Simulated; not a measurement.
# InLi2Au, PBE: a self-consistent calculation at fixed positions

Program: an electronic-structure code (development build), plane waves with its own PAW datasets. The cell matches entry 1510190 of the Crystallography Open Database, at 0.988 times its volume per atom.

## Input

Lengths are in Å, energies in eV and positions fractional. Keys for the starting density, mixing and convergence are left out.

```yaml
crystal:
  lattice:
    - [0.0, 3.219556, 3.219556]
    - [3.219556, 0.0, 3.219556]
    - [3.219556, 3.219556, 0.0]
  atoms:
    - { symbol: In, position: [0.0, 0.0, 0.0] }
    - { symbol: Li, position: [0.25, 0.25, 0.25] }
    - { symbol: Au, position: [0.75, 0.75, 0.75] }
    - { symbol: Li, position: [0.5, 0.5, 0.5] }
kpoints:
  mp_grid: { grid: [5, 5, 5], shift: [0.0, 0.0, 0.0] }
magnetization:
  spin_polarized: false
scf:
  occupations: { method: fermi_dirac }
  lower_state_search: "off"
hamiltonian:
  pseudopotentials: { kind: paw }
  xc: pbe
basis:
  ecutwfc: 420
```

## Result

- Free energy: -19158.4395 eV per cell, -4789.6099 eV per atom (its zero depends on the PAW datasets)
- Energy extrapolated to zero smearing: -19158.4112 eV per cell
- Valence electrons: 38
- k-points at the start of the run: 10
- Spin: not polarised

Electrons near each atom are the smooth valence density's integral over a sphere (radii in Å: In 1.40, Li 1.40, Au 1.40). The spheres may overlap, only waves up to 11 Å⁻¹ are summed, and the values aren't ionic charges.

| Atom | Electrons |
|---|---|
| In 1 | 11.59 |
| Li 2 | 2.75 |
| Au 3 | 17.91 |
| Li 4 | 2.78 |

Long-wave Fourier components of the smooth valence density, as its integral over the cell times exp(-iG·r), in electrons:

| h k l | d, Å | Re | Im |
|---|---|---|---|
| 0 1 0 | 3.718 | 6.80 | 11.7 |
| 1 0 0 | 3.718 | 6.80 | 11.7 |
| 1 1 1 | 3.718 | 6.80 | -11.7 |
| 0 0 1 | 3.718 | 6.80 | 11.7 |
| 1 1 0 | 3.220 | -4.38 | 0.00 |
| 0 1 1 | 3.220 | -4.38 | 0.00 |
| 1 0 1 | 3.220 | -4.38 | 0.00 |
| 1 -1 0 | 2.277 | 17.3 | 0.00 |
| 1 2 1 | 2.277 | 17.3 | 0.00 |
| 2 1 1 | 2.277 | 17.3 | 0.00 |
| 0 1 -1 | 2.277 | 17.3 | 0.00 |
| 1 0 -1 | 2.277 | 17.3 | 0.00 |
| 1 1 2 | 2.277 | 17.3 | 0.00 |
| 0 2 1 | 1.942 | 3.06 | -5.18 |

This state isn't known to be the ground state.
